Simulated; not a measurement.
# O6Ba2MoZn, r2SCAN +U: a self-consistent calculation at fixed positions

Program: an electronic-structure code (development build), plane waves with its own PAW datasets. The cell is a known structure type with other elements put in, then strained and with its atoms displaced. It was generated, and needn't be a real material.

## Input

Lengths are in Å, energies in eV and positions fractional. Keys for the starting density, mixing and convergence are left out.

```yaml
crystal:
  lattice:
    - [0.009186, 4.279489, 4.002128]
    - [4.246609, 0.001338, 4.009976]
    - [4.255423, 4.29615, -0.007476]
  atoms:
    - { symbol: O, position: [0.733414, 0.266587, 0.26625] }
    - { symbol: O, position: [0.265947, 0.729669, 0.268364] }
    - { symbol: O, position: [0.257569, 0.739568, 0.733249] }
    - { symbol: O, position: [0.734893, 0.260207, 0.742421] }
    - { symbol: O, position: [0.261096, 0.263583, 0.739379] }
    - { symbol: O, position: [0.744503, 0.735466, 0.251374] }
    - { symbol: Ba, position: [0.255527, 0.249274, 0.242606] }
    - { symbol: Ba, position: [0.747129, 0.751384, 0.754838] }
    - { symbol: Mo, position: [0.505794, 0.492617, 0.497287] }
    - { symbol: Zn, position: [0.006139, 0.995959, 0.999961] }
kpoints:
  mp_grid: { grid: [4, 4, 4], shift: [0.5, 0.0, 0.0] }
magnetization:
  spin_polarized: false
scf:
  occupations: { method: fermi_dirac, width: 0.0152 }
hamiltonian:
  pseudopotentials: { kind: paw }
  xc: r2scan
  hubbard:
    projectors: all-electron-ortho-atomic
    sites: [{ species: Mo, l: d, u_eff: 2.64 }]
    double_counting: amf
basis:
  ecutwfc: 500
```

## Result

- Free energy: -23643.3636 eV per cell, -2364.3364 eV per atom (its zero depends on the PAW datasets)
- Energy extrapolated to zero smearing: -23643.3636 eV per cell
- Valence electrons: 82
- k-points at the start of the run: 32
- Spin: not polarised

Electrons near each atom are the smooth valence density's integral over a sphere (radii in Å: O 0.95, Ba 1.40, Mo 1.40, Zn 1.40). The spheres may overlap, only waves up to 11 Å⁻¹ are summed, and the values aren't ionic charges.

| Atom | Electrons |
|---|---|
| O 1 | 5.69 |
| O 2 | 5.66 |
| O 3 | 5.65 |
| O 4 | 5.65 |
| O 5 | 5.72 |
| O 6 | 5.71 |
| Ba 7 | 7.34 |
| Ba 8 | 7.34 |
| Mo 9 | 13.24 |
| Zn 10 | 11.15 |

Eigenvalues of the Hubbard occupation matrices (for one spin):

- Mo 9 4d: 0.39 0.39 0.39 0.42 0.42

Long-wave Fourier components of the smooth valence density, as the integral over the cell of the density times exp(-iG·r), in electrons:

| h k l | d, Å | Re | Im |
|---|---|---|---|
| 0 0 1 | 4.834 | -2.36 | -0.12 |
| 1 1 1 | 4.822 | -3.90 | -0.38 |
| 0 1 0 | 4.821 | -3.25 | -0.20 |
| 1 0 0 | 4.809 | -3.18 | -0.04 |
| 1 0 1 | 4.287 | 19.1 | 0.27 |
| 0 1 1 | 4.246 | 19.1 | 1.31 |
| 1 1 0 | 4.010 | 19.0 | 0.63 |
| 1 1 2 | 3.023 | 13.9 | 0.90 |
| 1 -1 0 | 3.011 | 13.8 | -1.51 |
| 0 1 -1 | 2.934 | 13.4 | -0.18 |
| 2 1 1 | 2.923 | 13.3 | -0.12 |
| 1 2 1 | 2.916 | 13.4 | 0.78 |
| 1 0 -1 | 2.915 | 13.2 | -0.36 |
| 1 0 2 | 2.572 | 2.05 | -0.47 |

This state isn't known to be the ground state.
